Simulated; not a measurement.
# Cu2Na2Te2, r2SCAN: a self-consistent calculation at fixed positions

Program: an electronic-structure code (development build), plane waves with its own PAW datasets. The cell is disordered. It was generated, and needn't be a real material.

## Input

Lengths are in Å, energies in eV and positions fractional. Keys for the starting density, mixing and convergence are left out.

```yaml
crystal:
  lattice:
    - [5.023394, 0.145284, 0.180822]
    - [0.569995, 5.301232, 0.009315]
    - [-0.668748, 0.761581, 5.311905]
  atoms:
    - { symbol: Cu, position: [0.870768, 0.154131, 0.564825] }
    - { symbol: Cu, position: [0.305291, 0.87738, 0.40942] }
    - { symbol: Na, position: [0.763823, 0.64159, 0.779011] }
    - { symbol: Na, position: [0.389387, 0.396237, 0.234141] }
    - { symbol: Te, position: [0.882857, 0.116418, 0.069423] }
    - { symbol: Te, position: [0.388369, 0.16236, 0.777162] }
kpoints:
  mp_grid: { grid: [4, 4, 4], shift: [0.0, 0.0, 0.5] }
magnetization:
  spin_polarized: false
scf:
  occupations: { method: gaussian, width: 0.0274 }
  lower_state_search: "off"
hamiltonian:
  pseudopotentials: { kind: paw }
  xc: r2scan
basis:
  ecutwfc: 500
```

## Result

- Free energy: -30228.5432 eV per cell, -5038.0905 eV per atom (its zero depends on the PAW datasets)
- Energy extrapolated to zero smearing: -30228.5427 eV per cell
- Valence electrons: 88
- k-points at the start of the run: 32
- Spin: not polarised

Electrons near each atom are the smooth valence density's integral over a sphere (radii in Å: Cu 1.40, Na 1.40, Te 1.40). The spheres may overlap, only waves up to 11 Å⁻¹ are summed, and the values aren't ionic charges.

| Atom | Electrons |
|---|---|
| Cu 1 | 18.43 |
| Cu 2 | 18.30 |
| Na 3 | 8.25 |
| Na 4 | 8.35 |
| Te 5 | 14.24 |
| Te 6 | 14.20 |

Long-wave Fourier components of the smooth valence density, as the integral over the cell of the density times exp(-iG·r), in electrons:

| h k l | d, Å | Re | Im |
|---|---|---|---|
| 0 0 1 | 5.334 | -14.1 | 4.80 |
| 0 1 0 | 5.229 | 27.6 | -20.8 |
| 1 0 0 | 4.956 | 0.30 | -0.61 |
| 0 1 1 | 4.031 | -2.92 | -4.45 |
| 1 1 0 | 3.897 | 18.7 | -10.5 |
| 1 0 -1 | 3.834 | 14.2 | 7.10 |
| 0 1 -1 | 3.495 | -17.9 | -5.54 |
| 1 0 1 | 3.457 | -13.9 | 9.80 |
| 1 -1 0 | 3.357 | -2.44 | 3.82 |
| 1 1 1 | 3.184 | -11.4 | -3.74 |
| 1 1 -1 | 3.111 | -13.2 | 31.6 |
| 1 -1 -1 | 3.073 | 7.66 | -6.63 |
| 0 0 2 | 2.667 | 0.62 | -0.17 |
| 1 -1 1 | 2.655 | 23.0 | 2.67 |

This state isn't known to be the ground state.
